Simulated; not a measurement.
# Ba2AuO3Mn3Rh3As3, LDA +U: a self-consistent calculation at fixed positions

Program: an electronic-structure code (development build), plane waves with its own PAW datasets. The cell is a stack of two films. It was generated, and needn't be a real material.

## Input

Lengths are in Å, energies in eV and positions fractional. Keys for the starting density, mixing and convergence are left out.

```yaml
crystal:
  lattice:
    - [6.916098, -0.007411, -0.011226]
    - [-0.520144, 3.78155, 0.009837]
    - [-0.017107, 0.025378, 10.62931]
  atoms:
    - { symbol: Ba, position: [0.744277, 0.141645, 0.100875] }
    - { symbol: Ba, position: [0.276062, 0.397327, 0.224914] }
    - { symbol: Au, position: [0.915602, 0.793877, 0.358031] }
    - { symbol: O, position: [0.02657, 0.827199, 0.158257] }
    - { symbol: O, position: [0.394483, 0.025962, 0.04132] }
    - { symbol: O, position: [0.614339, 0.64096, 0.302917] }
    - { symbol: Mn, position: [0.36113, 0.778995, 0.668685], spin: 4.5 }
    - { symbol: Mn, position: [0.834332, 0.763217, 0.595302], spin: 4.5 }
    - { symbol: Mn, position: [0.724137, 0.749106, 0.893648], spin: 4.5 }
    - { symbol: Rh, position: [0.513167, 0.240348, 0.529837], spin: 1.0 }
    - { symbol: Rh, position: [0.018452, 0.326888, 0.763227], spin: 1.0 }
    - { symbol: Rh, position: [0.403173, 0.256578, 0.86104], spin: 1.0 }
    - { symbol: As, position: [0.126646, 0.78346, 0.889755] }
    - { symbol: As, position: [0.133479, 0.293062, 0.553293] }
    - { symbol: As, position: [0.657322, 0.275051, 0.729684] }
kpoints:
  mp_grid: { grid: [3, 5, 2], shift: [0.5, 0.0, 0.5] }
magnetization:
  spin_polarized: true
scf:
  occupations: { method: fermi_dirac }
  lower_state_search: "off"
hamiltonian:
  pseudopotentials: { kind: paw }
  xc: lda
  hubbard:
    projectors: all-electron-ortho-atomic
    sites:
      - { species: Mn, l: d, u_eff: 4.01 }
      - { species: Rh, l: d, u_eff: 3.75 }
basis:
  ecutwfc: 420
```

## Result

- Free energy: -70755.8521 eV per cell, -4717.0568 eV per atom (its zero depends on the PAW datasets)
- Energy extrapolated to zero smearing: -70755.7333 eV per cell
- Valence electrons: 198
- k-points at the start of the run: 15
- Spin: collinear
- Total spin moment of the cell: about 12.3 μB

Electrons near each atom are the smooth valence density's integral over a sphere (radii in Å: Ba 1.40, Au 1.40, O 0.95, Mn 1.40, Rh 1.40, As 1.40). The spheres may overlap, only waves up to 11 Å⁻¹ are summed, and the values aren't ionic charges. The spin moments are the program's own, from other spheres that don't overlap.

| Atom | Electrons | Spin moment, μB |
|---|---|---|
| Ba 1 | 7.49 | 0.03 |
| Ba 2 | 7.41 | 0.00 |
| Au 3 | 17.80 | 0.00 |
| O 4 | 5.52 | -0.01 |
| O 5 | 5.52 | -0.02 |
| O 6 | 5.45 | -0.01 |
| Mn 7 | 14.19 | 4.09 |
| Mn 8 | 14.06 | 4.18 |
| Mn 9 | 14.11 | 4.13 |
| Rh 10 | 16.32 | -0.21 |
| Rh 11 | 16.65 | -0.02 |
| Rh 12 | 16.56 | -0.26 |
| As 13 | 14.17 | -0.03 |
| As 14 | 14.09 | -0.12 |
| As 15 | 14.73 | -0.07 |

Long-wave Fourier components of the smooth valence density, as its integral over the cell times exp(-iG·r), in electrons:

| h k l | d, Å | Re | Im |
|---|---|---|---|
| 0 0 1 | 10.629 | -12.0 | 49.3 |
| 1 0 0 | 6.851 | 4.37 | 5.04 |
| 1 0 -1 | 5.765 | -10.8 | 4.01 |
| 1 0 1 | 5.752 | 1.64 | -16.2 |
| 0 0 2 | 5.315 | -12.0 | 4.91 |
| 1 0 -2 | 4.204 | -3.33 | -10.8 |
| 1 0 2 | 4.194 | -12.5 | 5.11 |
| 0 1 0 | 3.781 | 1.95 | 1.13 |
| 0 1 1 | 3.568 | 27.0 | 0.16 |
| 0 1 -1 | 3.557 | -11.2 | 12.3 |
| 0 0 3 | 3.543 | -11.0 | 22.3 |
| 1 -1 0 | 3.521 | 16.6 | -26.0 |
| 2 0 0 | 3.425 | 8.68 | 2.53 |
| 1 -1 -1 | 3.348 | -8.72 | 14.2 |

This state isn't known to be the ground state.
